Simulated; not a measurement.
# GeCs2F6, PBEsol: a self-consistent calculation at fixed positions

Program: an electronic-structure code (development build), plane waves with its own PAW datasets. The cell is strained, with displaced atoms. It was generated, and needn't be a real material.

## Input

Lengths are in Å, energies in eV and positions fractional. Keys for the starting density, mixing and convergence are left out.

```yaml
crystal:
  lattice:
    - [0.042584, 4.515468, 4.576107]
    - [4.577433, -0.002173, 4.620864]
    - [4.584686, 4.567478, -0.009426]
  atoms:
    - { symbol: Ge, position: [0.006168, 0.992091, 0.993627] }
    - { symbol: Cs, position: [0.247717, 0.252724, 0.245426] }
    - { symbol: Cs, position: [0.757305, 0.744912, 0.761692] }
    - { symbol: F, position: [0.8009, 0.18187, 0.202871] }
    - { symbol: F, position: [0.200754, 0.802756, 0.200463] }
    - { symbol: F, position: [0.203783, 0.794632, 0.793188] }
    - { symbol: F, position: [0.79463, 0.198404, 0.802476] }
    - { symbol: F, position: [0.201836, 0.195465, 0.806903] }
    - { symbol: F, position: [0.823499, 0.793835, 0.186011] }
kpoints:
  mp_grid: { grid: [4, 4, 4], shift: [0.0, 0.0, 0.5] }
magnetization:
  spin_polarized: false
scf:
  occupations: { method: fermi_dirac }
  lower_state_search: "off"
hamiltonian:
  pseudopotentials: { kind: paw }
  xc: pbesol
basis:
  ecutwfc: 420
```

## Result

- Free energy: -20236.0887 eV per cell, -2248.4543 eV per atom (its zero depends on the PAW datasets)
- Energy extrapolated to zero smearing: -20236.0887 eV per cell
- Valence electrons: 74
- k-points at the start of the run: 32
- Spin: not polarised

Electrons near each atom are the smooth valence density's integral over a sphere (radii in Å: Ge 1.40, Cs 1.40, F 0.96). The spheres may overlap, only waves up to 11 Å⁻¹ are summed, and the values aren't ionic charges.

| Atom | Electrons |
|---|---|
| Ge 1 | 15.21 |
| Cs 2 | 6.68 |
| Cs 3 | 6.68 |
| F 4 | 6.72 |
| F 5 | 6.72 |
| F 6 | 6.72 |
| F 7 | 6.71 |
| F 8 | 6.71 |
| F 9 | 6.76 |

Long-wave Fourier components of the smooth valence density, as its integral over the cell times exp(-iG·r), in electrons:

| h k l | d, Å | Re | Im |
|---|---|---|---|
| 0 0 1 | 5.302 | 25.1 | 0.56 |
| 0 1 0 | 5.290 | 24.2 | 1.02 |
| 1 1 1 | 5.287 | 23.1 | 0.80 |
| 1 0 0 | 5.221 | 24.7 | -0.85 |
| 1 1 0 | 4.603 | 16.2 | 1.56 |
| 0 1 1 | 4.559 | 15.7 | 0.82 |
| 1 0 1 | 4.542 | 15.7 | -0.40 |
| 0 1 -1 | 3.252 | 10.2 | 0.86 |
| 1 2 1 | 3.252 | 10.1 | -0.58 |
| 1 1 2 | 3.236 | 9.34 | -0.21 |
| 1 0 -1 | 3.227 | 10.4 | 0.65 |
| 2 1 1 | 3.214 | 9.71 | 1.20 |
| 1 -1 0 | 3.200 | 9.56 | -1.67 |
| 1 2 0 | 2.782 | 8.05 | 1.23 |

This state isn't known to be the ground state.
